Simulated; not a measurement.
# Al2Ag2, a composed functional: a self-consistent calculation at fixed positions

Program: an electronic-structure code (development build), plane waves with its own PAW datasets. The cell is a crystal's, with a point defect. It was generated, and needn't be a real material.

## Input

Lengths are in Å, energies in eV and positions fractional. Keys for the starting density, mixing and convergence are left out.

```yaml
crystal:
  lattice:
    - [3.003477, -0.010881, -0.00718]
    - [-1.511161, 2.570297, 0.071777]
    - [-1.526503, 1.097525, 9.107348]
  atoms:
    - { symbol: Al, position: [0.449552, 0.464869, 0.155746] }
    - { symbol: Ag, position: [0.650292, 0.368962, 0.922649] }
    - { symbol: Ag, position: [0.007615, 0.308408, 0.633103] }
    - { symbol: Al, position: [0.07463, 0.879607, 0.348663] }
kpoints:
  mp_grid: { grid: [7, 7, 2], shift: [0.0, 0.0, 0.0] }
magnetization:
  spin_polarized: false
scf:
  occupations: { method: fermi_dirac }
  lower_state_search: "off"
hamiltonian:
  pseudopotentials: { kind: paw }
  xc: { exchange: { slater: 0.54, b88: 0.46 }, correlation: pbe }
basis:
  ecutwfc: 420
```

## Result

- Free energy: -16032.9611 eV per cell, -4008.2403 eV per atom (its zero depends on the PAW datasets)
- Energy extrapolated to zero smearing: -16032.9522 eV per cell
- Valence electrons: 44
- k-points at the start of the run: 50
- Spin: not polarised

Electrons near each atom are the smooth valence density's integral over a sphere (radii in Å: Al 1.40, Ag 1.40). The spheres may overlap, only waves up to 11 Å⁻¹ are summed, and the values aren't ionic charges.

| Atom | Electrons |
|---|---|
| Al 1 | 2.46 |
| Ag 2 | 18.08 |
| Ag 3 | 17.95 |
| Al 4 | 2.29 |

Long-wave Fourier components of the smooth valence density, as its integral over the cell times exp(-iG·r), in electrons:

| h k l | d, Å | Re | Im |
|---|---|---|---|
| 0 0 1 | 9.072 | 3.81 | 17.7 |
| 0 0 2 | 4.536 | 6.18 | -2.66 |
| 0 0 3 | 3.024 | 11.7 | 20.0 |
| 1 -1 -1 | 2.595 | 3.45 | -12.8 |
| 1 0 0 | 2.577 | 4.55 | 8.31 |
| 0 1 1 | 2.542 | 7.27 | -6.66 |
| 1 -1 0 | 2.539 | -5.31 | -0.50 |
| 0 1 0 | 2.538 | -11.4 | -18.2 |
| 1 0 -1 | 2.527 | -9.27 | 3.04 |
| 1 -1 -2 | 2.453 | -19.6 | -8.35 |
| 1 0 1 | 2.433 | -16.2 | 12.8 |
| 0 1 2 | 2.367 | -6.91 | -5.31 |
| 0 1 -1 | 2.357 | -14.1 | 5.69 |
| 1 -1 1 | 2.318 | -2.16 | -18.4 |

This state isn't known to be the ground state.
